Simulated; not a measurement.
# Cl2O2B2, PBE: a self-consistent calculation at fixed positions

Program: an electronic-structure code (development build), plane waves with its own PAW datasets. The cell is a known structure type with other elements put in, then strained and with its atoms displaced. It was generated, and needn't be a real material.

## Input

Lengths are in Å, energies in eV and positions fractional. Keys for the starting density, mixing and convergence are left out.

```yaml
crystal:
  lattice:
    - [3.377979, -0.007335, -0.004412]
    - [-0.007335, 3.36324, -0.002262]
    - [-0.007479, -0.003834, 5.76333]
  atoms:
    - { symbol: Cl, position: [0.994364, 0.489767, 0.620259] }
    - { symbol: Cl, position: [0.489759, 0.994953, 0.366813] }
    - { symbol: O, position: [0.022507, 0.949511, 0.009655] }
    - { symbol: O, position: [0.487307, 0.487745, 0.009938] }
    - { symbol: B, position: [0.009257, 0.496267, 0.172208] }
    - { symbol: B, position: [0.523764, 0.031889, 0.82401] }
kpoints:
  mp_grid: { grid: [5, 5, 3], shift: [0.0, 0.0, 0.5] }
magnetization:
  spin_polarized: false
scf:
  occupations: { method: fermi_dirac }
  lower_state_search: "off"
hamiltonian:
  pseudopotentials: { kind: paw }
  xc: pbe
basis:
  ecutwfc: 420
```

## Result

- Free energy: -3596.0622 eV per cell, -599.3437 eV per atom (its zero depends on the PAW datasets)
- Energy extrapolated to zero smearing: -3596.0357 eV per cell
- Valence electrons: 32
- k-points at the start of the run: 38
- Spin: not polarised

Electrons near each atom are the smooth valence density's integral over a sphere (radii in Å: Cl 1.28, O 0.95, B 1.15). The spheres may overlap, only waves up to 11 Å⁻¹ are summed, and the values aren't ionic charges.

| Atom | Electrons |
|---|---|
| Cl 1 | 6.16 |
| Cl 2 | 6.18 |
| O 3 | 5.53 |
| O 4 | 5.53 |
| B 5 | 2.20 |
| B 6 | 2.06 |

Long-wave Fourier components of the smooth valence density, as its integral over the cell times exp(-iG·r), in electrons:

| h k l | d, Å | Re | Im |
|---|---|---|---|
| 0 0 1 | 5.763 | 4.97 | -0.98 |
| 1 0 0 | 3.378 | -0.04 | -1.01 |
| 0 1 0 | 3.363 | -0.20 | 0.67 |
| 1 0 -1 | 2.918 | 0.31 | -3.83 |
| 1 0 1 | 2.911 | -0.68 | 2.15 |
| 0 1 -1 | 2.906 | -0.49 | 3.95 |
| 0 1 1 | 2.903 | 0.39 | -1.97 |
| 0 0 2 | 2.882 | 7.18 | -1.09 |
| 1 -1 0 | 2.389 | 1.17 | -1.60 |
| 1 1 0 | 2.378 | 1.51 | 1.02 |
| 1 -1 -1 | 2.207 | 8.71 | -1.19 |
| 1 -1 1 | 2.206 | 8.48 | -1.76 |
| 1 1 -1 | 2.200 | 8.89 | 1.73 |
| 1 1 1 | 2.196 | 8.70 | 1.20 |

This state isn't known to be the ground state.
